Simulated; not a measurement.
# ReLuBa2O6, r2SCAN +U: a self-consistent calculation at fixed positions

Program: an electronic-structure code (development build), plane waves with its own PAW datasets. The cell is a known structure type with other elements put in, at an estimated volume. It was generated, and needn't be a real material.

## Input

Lengths are in Å, energies in eV and positions fractional. Keys for the starting density, mixing and convergence are left out.

```yaml
crystal:
  lattice:
    - [0.0, 4.19935212, 4.19935212]
    - [4.19935212, 0.0, 4.19935212]
    - [4.19935212, 4.19935212, 0.0]
  atoms:
    - { symbol: Re, position: [0.0, 0.0, 0.0], spin: 2.0 }
    - { symbol: Lu, position: [0.5, 0.5, 0.5] }
    - { symbol: Ba, position: [0.25, 0.25, 0.25] }
    - { symbol: Ba, position: [0.75, 0.75, 0.75] }
    - { symbol: O, position: [0.761945169, 0.238054831, 0.238054831] }
    - { symbol: O, position: [0.238054831, 0.761945169, 0.761945169] }
    - { symbol: O, position: [0.238054831, 0.761945169, 0.238054831] }
    - { symbol: O, position: [0.761945169, 0.238054831, 0.761945169] }
    - { symbol: O, position: [0.238054831, 0.238054831, 0.761945169] }
    - { symbol: O, position: [0.761945169, 0.761945169, 0.238054831] }
kpoints:
  mp_grid: { grid: [4, 4, 4], shift: [0.0, 0.0, 0.0] }
magnetization:
  spin_polarized: true
scf:
  occupations: { method: gaussian, width: 0.0155 }
hamiltonian:
  pseudopotentials: { kind: paw }
  xc: r2scan
  hubbard:
    projectors: all-electron-ortho-atomic
    sites: [{ species: Re, l: d, u_eff: 2.18 }]
basis:
  ecutwfc: 500
```

## Result

- Free energy: -40976.4810 eV per cell, -4097.6481 eV per atom (its zero depends on the PAW datasets)
- Energy extrapolated to zero smearing: -40976.4809 eV per cell
- Valence electrons: 96
- k-points at the start of the run: 36 (the crystal's symmetry wasn't imposed)
- Spin: collinear
- Total spin moment of the cell: about 2.0 μB

Electrons near each atom are the smooth valence density's integral over a sphere (radii in Å: Re 1.40, Lu 1.40, Ba 1.40, O 0.95). The spheres may overlap, only waves up to 11 Å⁻¹ are summed, and the values aren't ionic charges. The spin moments are the program's own, from other spheres that don't overlap.

| Atom | Electrons | Spin moment, μB |
|---|---|---|
| Re 1 | 14.04 | 1.00 |
| Lu 2 | 23.19 | 0.01 |
| Ba 3 | 7.36 | 0.01 |
| Ba 4 | 7.36 | 0.01 |
| O 5 | 5.74 | 0.04 |
| O 6 | 5.74 | 0.04 |
| O 7 | 5.74 | 0.04 |
| O 8 | 5.74 | 0.04 |
| O 9 | 5.74 | 0.04 |
| O 10 | 5.74 | 0.04 |

Eigenvalues of the Hubbard occupation matrices (spin up; spin down):

- Re 1 5d: 0.41 0.41 0.43 0.97 0.97; 0.25 0.25 0.30 0.38 0.38

Long-wave Fourier components of the smooth valence density, as its integral over the cell times exp(-iG·r), in electrons:

| h k l | d, Å | Re | Im |
|---|---|---|---|
| 0 0 1 | 4.849 | -7.23 | 0.00 |
| 0 1 0 | 4.849 | -7.23 | 0.00 |
| 1 0 0 | 4.849 | -7.21 | 0.00 |
| 1 1 1 | 4.849 | -7.23 | 0.00 |
| 0 1 1 | 4.199 | 30.3 | 0.00 |
| 1 0 1 | 4.199 | 30.3 | 0.00 |
| 1 1 0 | 4.199 | 30.3 | 0.00 |
| 1 2 1 | 2.969 | 22.8 | 0.00 |
| 2 1 1 | 2.969 | 22.9 | 0.00 |
| 0 1 -1 | 2.969 | 22.8 | 0.00 |
| 1 0 -1 | 2.969 | 22.9 | 0.00 |
| 1 1 2 | 2.969 | 22.8 | 0.00 |
| 1 -1 0 | 2.969 | 22.9 | 0.00 |
| 0 1 2 | 2.532 | -9.46 | 0.00 |

This state isn't known to be the ground state.
